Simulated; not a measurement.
# In2Li2O4, PBE: a self-consistent calculation at fixed positions

Program: an electronic-structure code (development build), plane waves with its own PAW datasets. The cell matches entry 1538284 of the Crystallography Open Database, at 1.022 times its volume per atom.

## Input

Lengths are in Å, energies in eV and positions fractional. Keys for the starting density, mixing and convergence are left out.

```yaml
crystal:
  lattice:
    - [0.0, 4.410646, 0.0]
    - [4.410646, 0.0, 0.0]
    - [2.205323, 2.205323, -4.708853]
  atoms:
    - { symbol: In, position: [0.0, 0.0, 0.0] }
    - { symbol: In, position: [0.75, 0.25, 0.5] }
    - { symbol: Li, position: [0.5, 0.5, 0.0] }
    - { symbol: Li, position: [0.25, 0.75, 0.5] }
    - { symbol: O, position: [0.25, 0.25, 0.5] }
    - { symbol: O, position: [0.0, 0.5, 0.0] }
    - { symbol: O, position: [0.5, 0.0, 0.0] }
    - { symbol: O, position: [0.75, 0.75, 0.5] }
kpoints:
  mp_grid: { grid: [5, 5, 4], shift: [0.5, 0.5, 0.0] }
magnetization:
  spin_polarized: false
scf:
  occupations: { method: fermi_dirac }
  lower_state_search: "off"
hamiltonian:
  pseudopotentials: { kind: paw }
  xc: pbe
basis:
  ecutwfc: 420
```

## Result

- Free energy: -13878.2047 eV per cell, -1734.7756 eV per atom (its zero depends on the PAW datasets)
- Energy extrapolated to zero smearing: -13878.2046 eV per cell
- Valence electrons: 56
- k-points at the start of the run: 33
- Spin: not polarised

Electrons near each atom are the smooth valence density's integral over a sphere (radii in Å: In 1.40, Li 1.40, O 0.95). The spheres may overlap, only waves up to 11 Å⁻¹ are summed, and the values aren't ionic charges.

| Atom | Electrons |
|---|---|
| In 1 | 11.49 |
| In 2 | 11.49 |
| Li 3 | 2.96 |
| Li 4 | 2.96 |
| O 5 | 5.63 |
| O 6 | 5.63 |
| O 7 | 5.63 |
| O 8 | 5.63 |

Long-wave Fourier components of the smooth valence density, as its integral over the cell times exp(-iG·r), in electrons:

| h k l | d, Å | Re | Im |
|---|---|---|---|
| 0 1 0 | 3.994 | 6.97 | -6.97 |
| 0 1 1 | 3.994 | 6.97 | 6.97 |
| 1 0 0 | 3.994 | 6.97 | 6.97 |
| 1 0 1 | 3.994 | 6.97 | -6.97 |
| 1 1 0 | 2.600 | 0.43 | 0.00 |
| 1 1 2 | 2.600 | 0.43 | 0.00 |
| 1 -1 1 | 2.600 | 0.43 | 0.00 |
| 1 -1 -1 | 2.600 | 0.43 | 0.00 |
| 0 1 2 | 2.558 | 4.74 | -4.74 |
| 0 1 -1 | 2.558 | 4.74 | 4.74 |
| 1 0 2 | 2.558 | 4.74 | 4.74 |
| 1 0 -1 | 2.558 | 4.74 | -4.74 |
| 0 0 2 | 2.354 | 29.9 | 0.00 |
| 0 2 1 | 2.205 | 27.8 | 0.00 |

This state isn't known to be the ground state.
